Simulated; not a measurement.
# Ni2F4, PBE: a self-consistent calculation at fixed positions

Program: an electronic-structure code (development build), plane waves with its own PAW datasets. The cell is a known structure type with other elements put in, at an estimated volume. It was generated, and needn't be a real material.

## Input

Lengths are in Å, energies in eV and positions fractional. Keys for the starting density, mixing and convergence are left out.

```yaml
crystal:
  lattice:
    - [4.66329617, 0.0, 0.0]
    - [0.0, 4.66329617, 0.0]
    - [0.0, 0.0, 3.06542555]
  atoms:
    - { symbol: Ni, position: [0.0, 0.0, 0.0], spin: 2.0 }
    - { symbol: Ni, position: [0.5, 0.5, 0.5], spin: -2.0 }
    - { symbol: F, position: [0.304, 0.304, 0.0] }
    - { symbol: F, position: [0.696, 0.696, 0.0] }
    - { symbol: F, position: [0.804, 0.196, 0.5] }
    - { symbol: F, position: [0.196, 0.804, 0.5] }
kpoints:
  mp_grid: { grid: [4, 4, 6], shift: [0.0, 0.0, 0.0] }
magnetization:
  spin_polarized: true
scf:
  occupations: { method: gaussian, width: 0.0219 }
hamiltonian:
  pseudopotentials: { kind: paw }
  xc: pbe
basis:
  ecutwfc: 420
```

## Result

- Free energy: -14912.0365 eV per cell, -2485.3394 eV per atom (its zero depends on the PAW datasets)
- Energy extrapolated to zero smearing: -14912.0365 eV per cell
- Valence electrons: 64
- k-points at the start of the run: 28
- Spin: collinear
- Total spin moment of the cell: about 0.0 μB

Electrons near each atom are the smooth valence density's integral over a sphere (radii in Å: Ni 1.38, F 0.96). The spheres may overlap, only waves up to 11 Å⁻¹ are summed, and the values aren't ionic charges. The spin moments are the program's own, from other spheres that don't overlap.

| Atom | Electrons | Spin moment, μB |
|---|---|---|
| Ni 1 | 17.62 | 1.60 |
| Ni 2 | 17.62 | -1.60 |
| F 3 | 6.72 | -0.04 |
| F 4 | 6.72 | -0.04 |
| F 5 | 6.72 | 0.04 |
| F 6 | 6.72 | 0.04 |

Long-wave Fourier components of the smooth valence density, as its integral over the cell times exp(-iG·r), in electrons:

| h k l | d, Å | Re | Im |
|---|---|---|---|
| 1 1 0 | 3.297 | 30.4 | 0.00 |
| 1 -1 0 | 3.297 | 30.4 | 0.00 |
| 0 1 1 | 2.562 | 18.2 | 0.00 |
| 0 1 -1 | 2.562 | 18.2 | 0.00 |
| 1 0 1 | 2.562 | 18.2 | 0.00 |
| 1 0 -1 | 2.562 | 18.2 | 0.00 |
| 0 2 0 | 2.332 | 9.17 | 0.00 |
| 2 0 0 | 2.332 | 9.17 | 0.00 |
| 1 1 1 | 2.245 | -15.9 | 0.00 |
| 1 1 -1 | 2.245 | -15.9 | 0.00 |
| 1 -1 1 | 2.245 | 15.9 | 0.00 |
| 1 -1 -1 | 2.245 | 15.9 | 0.00 |
| 1 2 0 | 2.086 | 9.86 | 0.00 |
| 1 -2 0 | 2.086 | -9.86 | 0.00 |

This state isn't known to be the ground state.
